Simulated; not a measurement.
# Be4Li4P4, r2SCAN: a self-consistent calculation at fixed positions

Program: an electronic-structure code (development build), plane waves with its own PAW datasets. The cell is a known structure type with other elements put in, at an estimated volume, with no exact symmetry. It was generated, and needn't be a real material.

## Input

Lengths are in Å, energies in eV and positions fractional. Keys for the starting density, mixing and convergence are left out.

```yaml
crystal:
  lattice:
    - [3.64241377, -0.02521714, -6.0693895]
    - [-0.02342939, 3.63036967, 0.00107144]
    - [3.66275597, -0.02164265, 6.08158796]
  atoms:
    - { symbol: Be, position: [0.976165, 0.035314, 0.948686] }
    - { symbol: Be, position: [0.542148, 0.013848, 0.528434] }
    - { symbol: Be, position: [0.256299, 0.446313, 0.206349] }
    - { symbol: Be, position: [0.774155, 0.605692, 0.748442] }
    - { symbol: Li, position: [0.425924, 0.059104, 0.076037] }
    - { symbol: Li, position: [0.898369, 0.082478, 0.568105] }
    - { symbol: Li, position: [0.398438, 0.470715, 0.725416] }
    - { symbol: Li, position: [0.834974, 0.569506, 0.145216] }
    - { symbol: P, position: [0.175587, 0.960319, 0.391664] }
    - { symbol: P, position: [0.611395, 0.925414, 0.858063] }
    - { symbol: P, position: [0.121948, 0.529214, 0.9021] }
    - { symbol: P, position: [0.616442, 0.518082, 0.400071] }
kpoints:
  mp_grid: { grid: [3, 5, 3], shift: [0.0, 0.5, 0.0] }
magnetization:
  spin_polarized: false
scf:
  occupations: { method: cold, width: 0.0234 }
  lower_state_search: "off"
hamiltonian:
  pseudopotentials: { kind: paw }
  xc: r2scan
basis:
  ecutwfc: 500
```

## Result

- Free energy: -4235.1286 eV per cell, -352.9274 eV per atom (its zero depends on the PAW datasets)
- Energy extrapolated to zero smearing: -4235.1286 eV per cell
- Valence electrons: 40
- k-points at the start of the run: 23
- Spin: not polarised

Electrons near each atom are the smooth valence density's integral over a sphere (radii in Å: Be 1.31, Li 1.40, P 1.39). The spheres may overlap, only waves up to 11 Å⁻¹ are summed, and the values aren't ionic charges.

| Atom | Electrons |
|---|---|
| Be 1 | 2.08 |
| Be 2 | 2.27 |
| Be 3 | 2.23 |
| Be 4 | 2.39 |
| Li 5 | 2.79 |
| Li 6 | 2.87 |
| Li 7 | 3.10 |
| Li 8 | 2.78 |
| P 9 | 4.46 |
| P 10 | 4.85 |
| P 11 | 4.91 |
| P 12 | 4.79 |

Long-wave Fourier components of the smooth valence density, as the integral over the cell of the density times exp(-iG·r), in electrons:

| h k l | d, Å | Re | Im |
|---|---|---|---|
| 0 0 1 | 6.270 | 0.72 | 1.66 |
| 1 0 0 | 6.251 | -2.09 | 0.51 |
| 1 0 -1 | 6.075 | 3.46 | -0.50 |
| 1 0 1 | 3.652 | -0.50 | -1.82 |
| 0 1 0 | 3.630 | -0.36 | 1.33 |
| 1 0 -2 | 3.547 | 0.11 | 0.70 |
| 2 0 -1 | 3.537 | 1.03 | -1.58 |
| 0 1 -1 | 3.156 | -1.29 | 1.03 |
| 1 -1 0 | 3.155 | 1.18 | -0.41 |
| 0 0 2 | 3.135 | 1.27 | 2.29 |
| 0 1 1 | 3.127 | -1.27 | 1.04 |
| 2 0 0 | 3.126 | 0.64 | -0.84 |
| 1 1 0 | 3.124 | -1.45 | -0.20 |
| 1 -1 -1 | 3.117 | 2.27 | 0.59 |

This state isn't known to be the ground state.
